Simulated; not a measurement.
# NaO2Rh, a composed functional: a self-consistent calculation at fixed positions

Program: an electronic-structure code (development build), plane waves with its own PAW datasets. The cell is strained, with displaced atoms. It was generated, and needn't be a real material.

## Input

Lengths are in Å, energies in eV and positions fractional. Keys for the starting density, mixing and convergence are left out.

```yaml
crystal:
  lattice:
    - [3.091104, 0.000767, -0.000271]
    - [-1.544888, 2.679307, 0.001435]
    - [-0.000895, -1.783948, 5.165914]
  atoms:
    - { symbol: Na, position: [0.985708, 0.975285, 0.020083], spin: 0.0 }
    - { symbol: O, position: [0.223435, 0.452405, 0.700214], spin: 0.0 }
    - { symbol: O, position: [0.754491, 0.520301, 0.280004], spin: 0.0 }
    - { symbol: Rh, position: [0.485487, 0.016029, 0.496451], spin: 1.0 }
kpoints:
  mp_grid: { grid: [4, 4, 2], shift: [0, 0, 0] }
magnetization:
  spin_polarized: true
scf:
  occupations: { method: fermi_dirac, width: 0.0112 }
hamiltonian:
  pseudopotentials: { kind: paw }
  xc:
    exchange: pbe
    correlation: pbe
    exx: [{ coeff: 0.39, omega: 0.763 }, { coeff: 0.049 }]
basis:
  ecutwfc: 420
```

## Result

The hybrid ran on the mesh above. Its free energy and density were then corrected to a 7×7×4 mesh, by adding the change that a PBE run showed between the two meshes.

- Free energy: -9026.1963 eV per cell, -2256.5491 eV per atom (its zero depends on the PAW datasets)
- Valence electrons: 38
- k-points at the start of the run: 20
- Spin: collinear, with every site's spin moment under 0.01 μB

Electrons near each atom are the smooth valence density's integral over a sphere (radii in Å: Na 1.40, O 0.95, Rh 1.40). The spheres may overlap, only waves up to 11 Å⁻¹ are summed, and the values aren't ionic charges.

| Atom | Electrons |
|---|---|
| Na 1 | 8.60 |
| O 2 | 5.71 |
| O 3 | 5.73 |
| Rh 4 | 16.51 |

Long-wave Fourier components of the smooth valence density, as the integral over the cell of the density times exp(-iG·r), in electrons:

| h k l | d, Å | Re | Im |
|---|---|---|---|
| 0 0 1 | 5.167 | -9.08 | -1.50 |
| 0 1 -1 | 2.640 | -3.03 | 2.90 |
| 1 0 0 | 2.639 | -2.35 | -0.23 |
| 1 -1 0 | 2.638 | -2.05 | -2.23 |
| 0 0 2 | 2.583 | 8.23 | -2.02 |
| 0 1 0 | 2.533 | 7.44 | -0.62 |
| 1 0 -1 | 2.531 | 7.28 | 1.90 |
| 1 -1 1 | 2.530 | 7.11 | 0.40 |
| 1 0 1 | 2.204 | 19.7 | 1.50 |
| 1 -1 -1 | 2.203 | 19.6 | 1.14 |
| 0 1 -2 | 2.203 | 19.4 | 0.90 |
| 0 1 1 | 2.028 | 1.21 | 1.11 |
| 1 0 -2 | 2.026 | 0.57 | 1.35 |
| 1 -1 2 | 2.026 | 0.69 | -3.05 |

This state isn't known to be the ground state.
